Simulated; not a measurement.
# Zr3InIrSi3La, r2SCAN: a self-consistent calculation at fixed positions

Program: an electronic-structure code (development build), plane waves with its own PAW datasets. The cell is a stack of two films. It was generated, and needn't be a real material.

## Input

Lengths are in Å, energies in eV and positions fractional. Keys for the starting density, mixing and convergence are left out.

```yaml
crystal:
  lattice:
    - [4.431234, -0.034359, 0.031436]
    - [0.034359, -4.468904, -0.061996]
    - [0.070567, 0.139166, 9.802354]
  atoms:
    - { symbol: Zr, position: [0.151934, 0.779283, 0.360018] }
    - { symbol: Zr, position: [0.11037, 0.315285, 0.098286] }
    - { symbol: Zr, position: [0.581765, 0.782852, 0.127207] }
    - { symbol: In, position: [0.623608, 0.318144, 0.36033] }
    - { symbol: Ir, position: [0.032924, 0.452329, 0.554221] }
    - { symbol: Si, position: [0.994811, 0.448138, 0.792131] }
    - { symbol: Si, position: [0.460336, 0.4482, 0.924067] }
    - { symbol: Si, position: [0.974727, 0.984778, 0.929492] }
    - { symbol: La, position: [0.501126, 0.955283, 0.720102] }
kpoints:
  mp_grid: { grid: [4, 4, 2], shift: [0.0, 0.0, 0.0] }
magnetization:
  spin_polarized: false
scf:
  occupations: { method: gaussian, width: 0.2513 }
  lower_state_search: "off"
hamiltonian:
  pseudopotentials: { kind: paw }
  xc: r2scan
basis:
  ecutwfc: 500
```

## Result

- Free energy: -38327.8873 eV per cell, -4258.6541 eV per atom (its zero depends on the PAW datasets)
- Energy extrapolated to zero smearing: -38327.7778 eV per cell
- Valence electrons: 89
- k-points at the start of the run: 20
- Spin: not polarised

Electrons near each atom are the smooth valence density's integral over a sphere (radii in Å: Zr 1.40, In 1.40, Ir 1.40, Si 1.40, La 1.40). The spheres may overlap, only waves up to 11 Å⁻¹ are summed, and the values aren't ionic charges.

| Atom | Electrons |
|---|---|
| Zr 1 | 10.05 |
| Zr 2 | 10.40 |
| Zr 3 | 10.14 |
| In 4 | 11.59 |
| Ir 5 | 16.05 |
| Si 6 | 3.61 |
| Si 7 | 3.70 |
| Si 8 | 3.65 |
| La 9 | 8.23 |

Long-wave Fourier components of the smooth valence density, as its integral over the cell times exp(-iG·r), in electrons:

| h k l | d, Å | Re | Im |
|---|---|---|---|
| 0 0 1 | 9.799 | -7.82 | -10.7 |
| 0 0 2 | 4.899 | 4.13 | -4.60 |
| 0 1 0 | 4.467 | -12.7 | -3.56 |
| 1 0 0 | 4.431 | 5.58 | -3.98 |
| 0 1 -1 | 4.109 | 9.04 | 0.21 |
| 1 0 1 | 4.059 | -7.57 | 3.84 |
| 0 1 1 | 4.022 | 11.3 | 5.07 |
| 1 0 -1 | 4.015 | -9.23 | -2.52 |
| 0 1 -2 | 3.348 | -12.4 | -9.01 |
| 1 0 2 | 3.310 | 11.2 | -9.07 |
| 0 0 3 | 3.266 | 2.60 | -10.7 |
| 1 0 -2 | 3.263 | 16.2 | 2.21 |
| 0 1 2 | 3.256 | -10.6 | -2.16 |
| 1 1 0 | 3.171 | -10.1 | -3.56 |

This state isn't known to be the ground state.
